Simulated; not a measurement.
# Ag6Se4Rb2, a composed functional: a self-consistent calculation at fixed positions

Program: an electronic-structure code (development build), plane waves with its own PAW datasets. The cell is a slab in vacuum. It was generated, and needn't be a real material.

## Input

Lengths are in Å, energies in eV and positions fractional. Keys for the starting density, mixing and convergence are left out.

```yaml
crystal:
  lattice:
    - [9.917885, 0.0, 0.0]
    - [-3.595408, -8.349429, 0.0]
    - [0.0, 0.0, 20.0360182]
  atoms:
    - { symbol: Ag, position: [0.538494, 0.678435, 0.43415277] }
    - { symbol: Ag, position: [0.256563, 0.112519, 0.57576401] }
    - { symbol: Se, position: [0.650145, 0.664416, 0.56018701] }
    - { symbol: Se, position: [0.140941, 0.113308, 0.45765955] }
    - { symbol: Ag, position: [0.258902, 0.42341, 0.50505166] }
    - { symbol: Ag, position: [0.534455, 0.348688, 0.50892298] }
    - { symbol: Ag, position: [0.407779, 0.759987, 0.57486652] }
    - { symbol: Ag, position: [0.353761, 0.966722, 0.46065889] }
    - { symbol: Se, position: [0.300361, 0.693841, 0.4280994] }
    - { symbol: Se, position: [0.633132, 0.285851, 0.42423599] }
    - { symbol: Rb, position: [0.836512, 0.107047, 0.53401632] }
    - { symbol: Rb, position: [0.962971, 0.68798, 0.50079024] }
kpoints:
  mp_grid: { grid: [2, 2, 1], shift: [0.0, 0.5, 0.0] }
magnetization:
  spin_polarized: false
scf:
  occupations: { method: fermi_dirac, width: 0.0776 }
  lower_state_search: "off"
hamiltonian:
  pseudopotentials: { kind: paw }
  xc: { exchange: { b88: 0.25, rpw86: 0.75 }, correlation: pbe }
efield:
  axis: 3
  dipole_correction: true
basis:
  ecutwfc: 420
```

## Result

- Free energy: -74361.1127 eV per cell, -6196.7594 eV per atom (its zero depends on the PAW datasets)
- Energy extrapolated to zero smearing: -74361.0651 eV per cell
- Valence electrons: 196
- k-points at the start of the run: 2
- Spin: not polarised

Electrons near each atom are the smooth valence density's integral over a sphere (radii in Å: Ag 1.40, Se 1.40, Rb 1.40). The spheres may overlap, only waves up to 11 Å⁻¹ are summed, and the values aren't ionic charges.

| Atom | Electrons |
|---|---|
| Ag 1 | 17.96 |
| Ag 2 | 17.88 |
| Se 3 | 14.84 |
| Se 4 | 14.84 |
| Ag 5 | 17.87 |
| Ag 6 | 18.23 |
| Ag 7 | 17.82 |
| Ag 8 | 17.96 |
| Se 9 | 15.02 |
| Se 10 | 15.13 |
| Rb 11 | 7.43 |
| Rb 12 | 7.44 |

Long-wave Fourier components of the smooth valence density, as its integral over the cell times exp(-iG·r), in electrons:

| h k l | d, Å | Re | Im |
|---|---|---|---|
| 0 0 1 | 20.036 | -182 | -4.13 |
| 0 0 2 | 10.018 | 145 | 7.88 |
| 1 0 0 | 9.109 | -65.7 | -46.0 |
| 0 1 0 | 8.349 | -3.64 | 8.08 |
| 1 0 1 | 8.292 | 60.7 | 46.1 |
| 1 0 -1 | 8.292 | 58.8 | 39.7 |
| 1 -1 0 | 7.907 | 21.5 | -3.03 |
| 0 1 1 | 7.707 | 2.60 | -2.05 |
| 0 1 -1 | 7.707 | 5.70 | -9.29 |
| 1 -1 1 | 7.355 | -22.6 | 13.8 |
| 1 -1 -1 | 7.355 | -20.0 | -6.78 |
| 1 0 2 | 6.740 | -43.8 | -40.2 |
| 1 0 -2 | 6.740 | -43.4 | -28.9 |
| 0 0 3 | 6.679 | -93.0 | -10.9 |

This state isn't known to be the ground state.
